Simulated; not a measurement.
# Si2Se6, a composed functional: a self-consistent calculation at fixed positions

Program: an electronic-structure code (development build), plane waves with its own PAW datasets. The cell is a known structure type with other elements put in, at an estimated volume. It was generated, and needn't be a real material.

## Input

Lengths are in Å, energies in eV and positions fractional. Keys for the starting density, mixing and convergence are left out.

```yaml
crystal:
  lattice:
    - [3.087372, 5.347483, 0.0]
    - [-3.087372, 5.347483, 0.0]
    - [0.0, 0.0, 6.408528]
  atoms:
    - { symbol: Si, position: [0.6667, 0.6666, 0.25] }
    - { symbol: Si, position: [0.3334, 0.3333, 0.75] }
    - { symbol: Se, position: [0.35498, 0.96175, 0.25] }
    - { symbol: Se, position: [0.03825, 0.31673, 0.75] }
    - { symbol: Se, position: [0.68327, 0.35498, 0.25] }
    - { symbol: Se, position: [0.64502, 0.03825, 0.75] }
    - { symbol: Se, position: [0.96175, 0.68327, 0.25] }
    - { symbol: Se, position: [0.31673, 0.64502, 0.75] }
kpoints:
  mp_grid: { grid: [2, 2, 2], shift: [0, 0, 0] }
magnetization:
  spin_polarized: false
scf:
  occupations: { method: cold, width: 0.2773 }
hamiltonian:
  pseudopotentials: { kind: paw }
  xc:
    exchange: pbe
    correlation: pbe
    exx: { coeff: 0.459, omega: 0.178 }
basis:
  ecutwfc: 420
```

## Result

The hybrid ran on the mesh above. Its free energy and density were then corrected to a 4×4×3 mesh, by adding the change that a PBE run showed between the two meshes.

- Free energy: -34093.5315 eV per cell, -4261.6914 eV per atom (its zero depends on the PAW datasets)
- Valence electrons: 104
- k-points at the start of the run: 8
- Spin: not polarised

Electrons near each atom are the smooth valence density's integral over a sphere (radii in Å: Si 1.40, Se 1.40). The spheres may overlap, only waves up to 11 Å⁻¹ are summed, and the values aren't ionic charges.

| Atom | Electrons |
|---|---|
| Si 1 | 5.83 |
| Si 2 | 5.83 |
| Se 3 | 15.27 |
| Se 4 | 15.27 |
| Se 5 | 15.26 |
| Se 6 | 15.26 |
| Se 7 | 15.27 |
| Se 8 | 15.27 |

Long-wave Fourier components of the smooth valence density, as its integral over the cell times exp(-iG·r), in electrons:

| h k l | d, Å | Re | Im |
|---|---|---|---|
| 0 1 0 | 5.348 | -4.00 | 0.01 |
| 1 0 0 | 5.348 | -4.00 | 0.00 |
| 1 1 0 | 5.348 | -4.00 | 0.01 |
| 0 1 1 | 4.106 | 12.8 | -0.02 |
| 0 1 -1 | 4.106 | -12.8 | 0.02 |
| 1 0 1 | 4.106 | 12.8 | 0.01 |
| 1 0 -1 | 4.106 | -12.8 | -0.01 |
| 1 1 1 | 4.106 | -12.8 | 0.01 |
| 1 1 -1 | 4.106 | 12.8 | -0.01 |
| 0 0 2 | 3.204 | -70.0 | 0.00 |
| 1 -1 0 | 3.087 | -29.6 | -0.06 |
| 1 2 0 | 3.087 | -29.6 | 0.05 |
| 2 1 0 | 3.087 | -29.6 | -0.01 |
| 1 -1 1 | 2.781 | -51.4 | 0.02 |

This state isn't known to be the ground state.
